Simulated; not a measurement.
# Ba2Y2Ag2Se6, PBE: a self-consistent calculation at fixed positions

Program: an electronic-structure code (development build), plane waves with its own PAW datasets. The cell is a known structure type with other elements put in, then strained and with its atoms displaced. It was generated, and needn't be a real material.

## Input

Lengths are in Å, energies in eV and positions fractional. Keys for the starting density, mixing and convergence are left out.

```yaml
crystal:
  lattice:
    - [4.399984, 0.031451, 0.024446]
    - [2.147813, -7.01995, -0.043845]
    - [-0.061894, -0.085566, -10.968504]
  atoms:
    - { symbol: Ba, position: [0.77138, 0.482256, 0.752168] }
    - { symbol: Ba, position: [0.208481, 0.524457, 0.248823] }
    - { symbol: "Y", position: [0.005158, 0.999211, 0.000236] }
    - { symbol: "Y", position: [0.984162, 0.015675, 0.499956] }
    - { symbol: Ag, position: [0.450128, 0.060564, 0.750947] }
    - { symbol: Ag, position: [0.529739, 0.926803, 0.237598] }
    - { symbol: Se, position: [0.363419, 0.28823, 0.945959] }
    - { symbol: Se, position: [0.673863, 0.715571, 0.457179] }
    - { symbol: Se, position: [0.650694, 0.718484, 0.050063] }
    - { symbol: Se, position: [0.382792, 0.301036, 0.546533] }
    - { symbol: Se, position: [0.060344, 0.851746, 0.749951] }
    - { symbol: Se, position: [0.949368, 0.160926, 0.266257] }
kpoints:
  mp_grid: { grid: [4, 3, 2], shift: [0.5, 0.0, 0.5] }
magnetization:
  spin_polarized: false
scf:
  occupations: { method: fermi_dirac, width: 0.0154 }
  lower_state_search: "off"
hamiltonian:
  pseudopotentials: { kind: paw }
  xc: pbe
basis:
  ecutwfc: 420
```

## Result

- Free energy: -67610.1844 eV per cell, -5634.1820 eV per atom (its zero depends on the PAW datasets)
- Energy extrapolated to zero smearing: -67610.1844 eV per cell
- Valence electrons: 176
- k-points at the start of the run: 12
- Spin: not polarised

Electrons near each atom are the smooth valence density's integral over a sphere (radii in Å: Ba 1.40, Y 1.40, Ag 1.40, Se 1.40). The spheres may overlap, only waves up to 11 Å⁻¹ are summed, and the values aren't ionic charges.

| Atom | Electrons |
|---|---|
| Ba 1 | 7.32 |
| Ba 2 | 7.34 |
| Y 3 | 8.68 |
| Y 4 | 8.72 |
| Ag 5 | 18.08 |
| Ag 6 | 18.07 |
| Se 7 | 15.02 |
| Se 8 | 14.98 |
| Se 9 | 15.05 |
| Se 10 | 15.00 |
| Se 11 | 15.09 |
| Se 12 | 15.09 |

Long-wave Fourier components of the smooth valence density, as its integral over the cell times exp(-iG·r), in electrons:

| h k l | d, Å | Re | Im |
|---|---|---|---|
| 0 0 1 | 10.967 | -0.34 | 0.83 |
| 0 1 0 | 7.035 | 37.1 | 0.61 |
| 0 1 1 | 5.964 | 10.5 | 3.19 |
| 0 1 -1 | 5.879 | -6.90 | 1.64 |
| 0 0 2 | 5.484 | -11.6 | 0.58 |
| 0 1 2 | 4.358 | -22.0 | -0.70 |
| 0 1 -2 | 4.292 | -33.1 | -0.23 |
| 1 0 0 | 4.216 | -20.6 | 1.54 |
| 1 1 0 | 4.182 | -27.1 | -0.08 |
| 1 0 -1 | 3.956 | -20.6 | -0.99 |
| 1 0 1 | 3.916 | 15.3 | -5.14 |
| 1 1 -1 | 3.915 | 18.4 | -4.38 |
| 1 1 1 | 3.900 | -24.5 | 0.22 |
| 0 0 3 | 3.656 | -2.89 | 0.10 |

This state isn't known to be the ground state.
